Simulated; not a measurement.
# Cs2Ag2Lu2Se6, r2SCAN: a self-consistent calculation at fixed positions

Program: an electronic-structure code (development build), plane waves with its own PAW datasets. The cell is a known structure type with other elements put in, at an estimated volume. It was generated, and needn't be a real material.

## Input

Lengths are in Å, energies in eV and positions fractional. Keys for the starting density, mixing and convergence are left out.

```yaml
crystal:
  lattice:
    - [4.204599, 0.0, 0.0]
    - [2.1023, -7.809381, 0.0]
    - [0.0, 0.0, -10.768555]
  atoms:
    - { symbol: Cs, position: [0.7413, 0.5174, 0.75] }
    - { symbol: Cs, position: [0.2587, 0.4826, 0.25] }
    - { symbol: Ag, position: [0.45583, 0.08834, 0.75] }
    - { symbol: Ag, position: [0.54417, 0.91166, 0.25] }
    - { symbol: Lu, position: [0.0, 0.0, 0.0] }
    - { symbol: Lu, position: [0.0, 0.0, 0.5] }
    - { symbol: Se, position: [0.05627, 0.88746, 0.75] }
    - { symbol: Se, position: [0.94373, 0.11254, 0.25] }
    - { symbol: Se, position: [0.38271, 0.23458, 0.96282] }
    - { symbol: Se, position: [0.61729, 0.76542, 0.46282] }
    - { symbol: Se, position: [0.61729, 0.76542, 0.03718] }
    - { symbol: Se, position: [0.38271, 0.23458, 0.53718] }
kpoints:
  mp_grid: { grid: [5, 3, 2], shift: [0.0, 0.5, 0.5] }
magnetization:
  spin_polarized: false
scf:
  occupations: { method: fermi_dirac }
  lower_state_search: "off"
hamiltonian:
  pseudopotentials: { kind: paw }
  xc: r2scan
basis:
  ecutwfc: 500
```

## Result

- Free energy: -88951.3697 eV per cell, -7412.6141 eV per atom (its zero depends on the PAW datasets)
- Energy extrapolated to zero smearing: -88951.2236 eV per cell
- Valence electrons: 202
- k-points at the start of the run: 8
- Spin: not polarised

Electrons near each atom are the smooth valence density's integral over a sphere (radii in Å: Cs 1.40, Ag 1.40, Lu 1.40, Se 1.40). The spheres may overlap, only waves up to 11 Å⁻¹ are summed, and the values aren't ionic charges.

| Atom | Electrons |
|---|---|
| Cs 1 | 6.69 |
| Cs 2 | 6.69 |
| Ag 3 | 18.16 |
| Ag 4 | 18.16 |
| Lu 5 | 22.78 |
| Lu 6 | 22.78 |
| Se 7 | 15.11 |
| Se 8 | 15.11 |
| Se 9 | 15.10 |
| Se 10 | 15.10 |
| Se 11 | 15.10 |
| Se 12 | 15.10 |

Long-wave Fourier components of the smooth valence density, as its integral over the cell times exp(-iG·r), in electrons:

| h k l | d, Å | Re | Im |
|---|---|---|---|
| 0 1 0 | 7.809 | 90.5 | 0.00 |
| 0 1 1 | 6.322 | 11.1 | 0.00 |
| 0 1 -1 | 6.322 | -11.1 | 0.00 |
| 0 0 2 | 5.384 | 20.3 | 0.00 |
| 0 1 2 | 4.433 | 9.15 | 0.00 |
| 0 1 -2 | 4.433 | 9.15 | 0.00 |
| 1 0 0 | 4.060 | -3.86 | 0.00 |
| 1 1 0 | 4.060 | -3.86 | 0.00 |
| 0 2 0 | 3.905 | 15.1 | 0.00 |
| 1 0 1 | 3.799 | 15.6 | 0.00 |
| 1 0 -1 | 3.799 | -15.6 | 0.00 |
| 1 1 1 | 3.799 | -15.6 | 0.00 |
| 1 1 -1 | 3.799 | 15.6 | 0.00 |
| 0 2 1 | 3.671 | 5.30 | 0.00 |

This state isn't known to be the ground state.
